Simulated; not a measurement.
# La2Ge4B2Li, LDA: a self-consistent calculation at fixed positions

Program: an electronic-structure code (development build), plane waves with its own PAW datasets. The cell is a known structure type with other elements put in, at an estimated volume, with no exact symmetry. It was generated, and needn't be a real material.

## Input

Lengths are in Å, energies in eV and positions fractional. Keys for the starting density, mixing and convergence are left out.

```yaml
crystal:
  lattice:
    - [4.1438995, 0.0018558, -0.0340882]
    - [2.06723538, -10.52194949, -0.0474851]
    - [0.03593202, -0.01263022, -4.22775287]
  atoms:
    - { symbol: La, position: [0.168695, 0.66589, 0.00292] }
    - { symbol: La, position: [0.852845, 0.333026, 0.008404] }
    - { symbol: Ge, position: [0.045198, 0.900968, 0.459701] }
    - { symbol: Ge, position: [0.942978, 0.108518, 0.509605] }
    - { symbol: Ge, position: [0.419024, 0.114216, 0.988414] }
    - { symbol: Ge, position: [0.607723, 0.898109, 0.990685] }
    - { symbol: B, position: [0.265523, 0.424774, 0.516153] }
    - { symbol: B, position: [0.711721, 0.580873, 0.534354] }
    - { symbol: Li, position: [0.999867, 0.000277, 0.998664] }
kpoints:
  mp_grid: { grid: [5, 2, 4], shift: [0.0, 0.5, 0.0] }
magnetization:
  spin_polarized: false
scf:
  occupations: { method: gaussian, width: 0.0627 }
  lower_state_search: "off"
hamiltonian:
  pseudopotentials: { kind: paw }
  xc: lda
basis:
  ecutwfc: 420
```

## Result

- Free energy: -29512.7231 eV per cell, -3279.1915 eV per atom (its zero depends on the PAW datasets)
- Energy extrapolated to zero smearing: -29512.7177 eV per cell
- Valence electrons: 87
- k-points at the start of the run: 20
- Spin: not polarised

Electrons near each atom are the smooth valence density's integral over a sphere (radii in Å: La 1.40, Ge 1.40, B 1.15, Li 1.40). The spheres may overlap, only waves up to 11 Å⁻¹ are summed, and the values aren't ionic charges.

| Atom | Electrons |
|---|---|
| La 1 | 8.16 |
| La 2 | 8.20 |
| Ge 3 | 13.17 |
| Ge 4 | 13.15 |
| Ge 5 | 13.08 |
| Ge 6 | 13.12 |
| B 7 | 2.16 |
| B 8 | 2.15 |
| Li 9 | 4.07 |

Long-wave Fourier components of the smooth valence density, as its integral over the cell times exp(-iG·r), in electrons:

| h k l | d, Å | Re | Im |
|---|---|---|---|
| 0 1 0 | 10.523 | 30.2 | -1.41 |
| 0 2 0 | 5.261 | 8.94 | -0.92 |
| 0 0 1 | 4.227 | 11.2 | -0.45 |
| 1 0 0 | 4.066 | 11.0 | 1.85 |
| 1 1 0 | 4.065 | 5.48 | 2.45 |
| 0 1 1 | 3.931 | 1.46 | -0.96 |
| 0 1 -1 | 3.915 | -2.29 | 0.91 |
| 1 -1 0 | 3.569 | -0.34 | 2.04 |
| 1 2 0 | 3.566 | -8.98 | 2.91 |
| 0 3 0 | 3.508 | -5.49 | 1.94 |
| 0 2 1 | 3.305 | -1.69 | 0.30 |
| 0 2 -1 | 3.286 | -8.62 | 0.26 |
| 1 1 1 | 2.956 | -29.8 | -1.09 |
| 1 -2 0 | 2.954 | 9.20 | -0.64 |

This state isn't known to be the ground state.
